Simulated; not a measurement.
# Al12N12, a composed functional: a self-consistent calculation at fixed positions

Program: an electronic-structure code (development build), plane waves with its own PAW datasets. The cell is a slab in vacuum. It was generated, and needn't be a real material.

## Input

Lengths are in Å, energies in eV and positions fractional. Keys for the starting density, mixing and convergence are left out.

```yaml
crystal:
  lattice:
    - [3.044566, 0.0, 0.0]
    - [-0.011787, 4.870407, 0.0]
    - [0.0, 0.0, 24.826029]
  atoms:
    - { symbol: Al, position: [0.517887, 0.975952, 0.043536] }
    - { symbol: Al, position: [0.970551, 0.994358, 0.144544] }
    - { symbol: Al, position: [0.440764, 0.022078, 0.245593] }
    - { symbol: Al, position: [0.998562, 0.025696, 0.351055] }
    - { symbol: Al, position: [0.470165, 0.023291, 0.462843] }
    - { symbol: Al, position: [0.98956, 0.95019, 0.569408] }
    - { symbol: Al, position: [0.026054, 0.499087, 0.072588] }
    - { symbol: Al, position: [0.485781, 0.514467, 0.175159] }
    - { symbol: Al, position: [0.015633, 0.527455, 0.282052] }
    - { symbol: Al, position: [0.458877, 0.512065, 0.398915] }
    - { symbol: Al, position: [0.068533, 0.55576, 0.492541] }
    - { symbol: Al, position: [0.469357, 0.511739, 0.602945] }
    - { symbol: "N", position: [0.551772, 0.425883, 0.036746] }
    - { symbol: "N", position: [0.000257, 0.376527, 0.142101] }
    - { symbol: "N", position: [0.495706, 0.386363, 0.250965] }
    - { symbol: "N", position: [0.977616, 0.397952, 0.350752] }
    - { symbol: "N", position: [0.384418, 0.409835, 0.457184] }
    - { symbol: "N", position: [0.984162, 0.428886, 0.566022] }
    - { symbol: "N", position: [0.983154, 0.904095, 0.070352] }
    - { symbol: "N", position: [0.426375, 0.874007, 0.172383] }
    - { symbol: "N", position: [0.986972, 0.906943, 0.283418] }
    - { symbol: "N", position: [0.397692, 0.860066, 0.387061] }
    - { symbol: "N", position: [0.955588, 0.919164, 0.486733] }
    - { symbol: "N", position: [0.484562, 0.871678, 0.609378] }
kpoints:
  mp_grid: { grid: [6, 4, 1], shift: [0.0, 0.0, 0.0] }
magnetization:
  spin_polarized: false
scf:
  occupations: { method: fermi_dirac }
  lower_state_search: "off"
hamiltonian:
  pseudopotentials: { kind: paw }
  xc: { exchange: r2scan, correlation: pbe }
basis:
  ecutwfc: 500
```

## Result

- Free energy: -11128.1043 eV per cell, -463.6710 eV per atom (its zero depends on the PAW datasets)
- Energy extrapolated to zero smearing: -11128.0879 eV per cell
- Valence electrons: 96
- k-points at the start of the run: 14
- Spin: not polarised

Electrons near each atom are the smooth valence density's integral over a sphere (radii in Å: Al 1.40, N 1.02). The spheres may overlap, only waves up to 11 Å⁻¹ are summed, and the values aren't ionic charges.

| Atom | Electrons |
|---|---|
| Al 1 | 3.54 |
| Al 2 | 4.15 |
| Al 3 | 3.75 |
| Al 4 | 3.98 |
| Al 5 | 4.08 |
| Al 6 | 3.01 |
| Al 7 | 3.94 |
| Al 8 | 3.82 |
| Al 9 | 3.90 |
| Al 10 | 4.57 |
| Al 11 | 4.49 |
| Al 12 | 3.52 |
| N 13 | 5.02 |
| N 14 | 5.32 |
| N 15 | 5.30 |
| N 16 | 5.21 |
| N 17 | 5.56 |
| N 18 | 5.15 |
| N 19 | 5.41 |
| N 20 | 5.41 |
| N 21 | 5.34 |
| N 22 | 5.26 |
| N 23 | 5.38 |
| N 24 | 5.12 |

Long-wave Fourier components of the smooth valence density, as its integral over the cell times exp(-iG·r), in electrons:

| h k l | d, Å | Re | Im |
|---|---|---|---|
| 0 0 1 | 24.826 | -17.9 | -40.0 |
| 0 0 2 | 12.413 | 11.0 | -13.7 |
| 0 0 3 | 8.275 | -3.44 | -2.97 |
| 0 0 4 | 6.207 | -3.59 | -11.0 |
| 0 0 5 | 4.965 | 3.54 | -5.44 |
| 0 1 0 | 4.870 | -1.78 | 3.14 |
| 0 1 1 | 4.779 | -1.94 | -2.41 |
| 0 1 -1 | 4.779 | 1.03 | -3.65 |
| 0 1 2 | 4.534 | -0.24 | -0.17 |
| 0 1 -2 | 4.534 | -4.68 | 1.59 |
| 0 1 3 | 4.197 | -0.71 | 0.52 |
| 0 1 -3 | 4.197 | -0.31 | 0.94 |
| 0 0 6 | 4.138 | -4.15 | 1.30 |
| 0 1 4 | 3.832 | -2.54 | -2.43 |

This state isn't known to be the ground state.
